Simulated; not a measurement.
# Sr2O3CoHg, PBE with spin-orbit coupling: a self-consistent calculation at fixed positions

Program: an electronic-structure code (development build), plane waves with its own PAW datasets. The cell is a crystal's, with a point defect. It was generated, and needn't be a real material.

## Input

Lengths are in Å, energies in eV and positions fractional. Keys for the starting density, mixing and convergence are left out.

```yaml
crystal:
  lattice:
    - [2.58914, 2.652961, 0.022577]
    - [2.639109, -2.701733, 0.003033]
    - [1.597086, -0.058114, -11.946039]
  atoms:
    - { symbol: Sr, position: [0.438619, 0.428449, 0.7335] }
    - { symbol: Sr, position: [0.555583, 0.583831, 0.283884] }
    - { symbol: O, position: [0.988324, 0.983802, 0.661188] }
    - { symbol: O, position: [0.008128, 0.017961, 0.348316] }
    - { symbol: Co, position: [0.012307, 0.012965, 0.493567], spin: 3, spin_axis: [0.13251, -0.00482, -0.99117] }
    - { symbol: O, position: [0.520394, 0.472466, 0.503819] }
    - { symbol: Hg, position: [0.804612, 0.150526, 0.993014] }
kpoints:
  mp_grid: { grid: [5, 5, 2], shift: [0.0, 0.0, 0.0] }
magnetization:
  noncollinear: true
  spin_orbit: true
scf:
  occupations: { method: fermi_dirac }
hamiltonian:
  pseudopotentials: { kind: paw_fr }
  xc: pbe
basis:
  ecutwfc: 420
```

## Result

- Free energy: -27773.7005 eV per cell, -3967.6715 eV per atom (its zero depends on the PAW datasets)
- Energy extrapolated to zero smearing: -27773.6348 eV per cell
- Valence electrons: 75
- k-points at the start of the run: 50
- Spin: spinor wavefunctions
- Total spin moment of the cell: about (0.4, 0.0, -3.6) μB

Electrons near each atom are the smooth valence density's integral over a sphere (radii in Å: Sr 1.40, O 0.95, Co 1.39, Hg 1.40). The spheres may overlap, only waves up to 11 Å⁻¹ are summed, and the values aren't ionic charges. The spin moments are the program's own, under a smooth weight round each atom that overlaps its neighbours', so an atom can show some of a neighbour's spin and they needn't add up to the total.

| Atom | Electrons | Spin moment (x, y, z), μB |
|---|---|---|
| Sr 1 | 7.97 | 0.00, 0.00, 0.00 |
| Sr 2 | 8.00 | 0.00, 0.00, 0.00 |
| O 3 | 5.54 | 0.03, 0.00, -0.25 |
| O 4 | 5.65 | 0.05, 0.00, -0.45 |
| Co 5 | 16.48 | 0.28, 0.01, -2.60 |
| O 6 | 5.41 | 0.05, 0.00, -0.45 |
| Hg 7 | 18.48 | 0.00, 0.00, 0.01 |

Long-wave Fourier components of the smooth valence density, as its integral over the cell times exp(-iG·r), in electrons:

| h k l | d, Å | Re | Im |
|---|---|---|---|
| 0 0 1 | 11.954 | -12.8 | 0.72 |
| 0 0 2 | 5.977 | 19.6 | 4.32 |
| 0 0 3 | 3.985 | 11.9 | -1.20 |
| 0 1 0 | 3.758 | 17.0 | -13.5 |
| 1 0 0 | 3.692 | 12.8 | 13.2 |
| 0 1 1 | 3.689 | 0.88 | -10.5 |
| 1 0 1 | 3.616 | -4.66 | 13.4 |
| 0 1 -1 | 3.489 | -8.65 | -9.30 |
| 1 0 -1 | 3.446 | -10.0 | 13.5 |
| 0 1 2 | 3.331 | 21.3 | -11.8 |
| 1 0 2 | 3.269 | 16.2 | 13.2 |
| 0 1 -2 | 3.050 | 19.1 | -13.5 |
| 1 0 -2 | 3.027 | 18.2 | 10.7 |
| 0 0 4 | 2.988 | 29.9 | 2.94 |

This state isn't known to be the ground state.
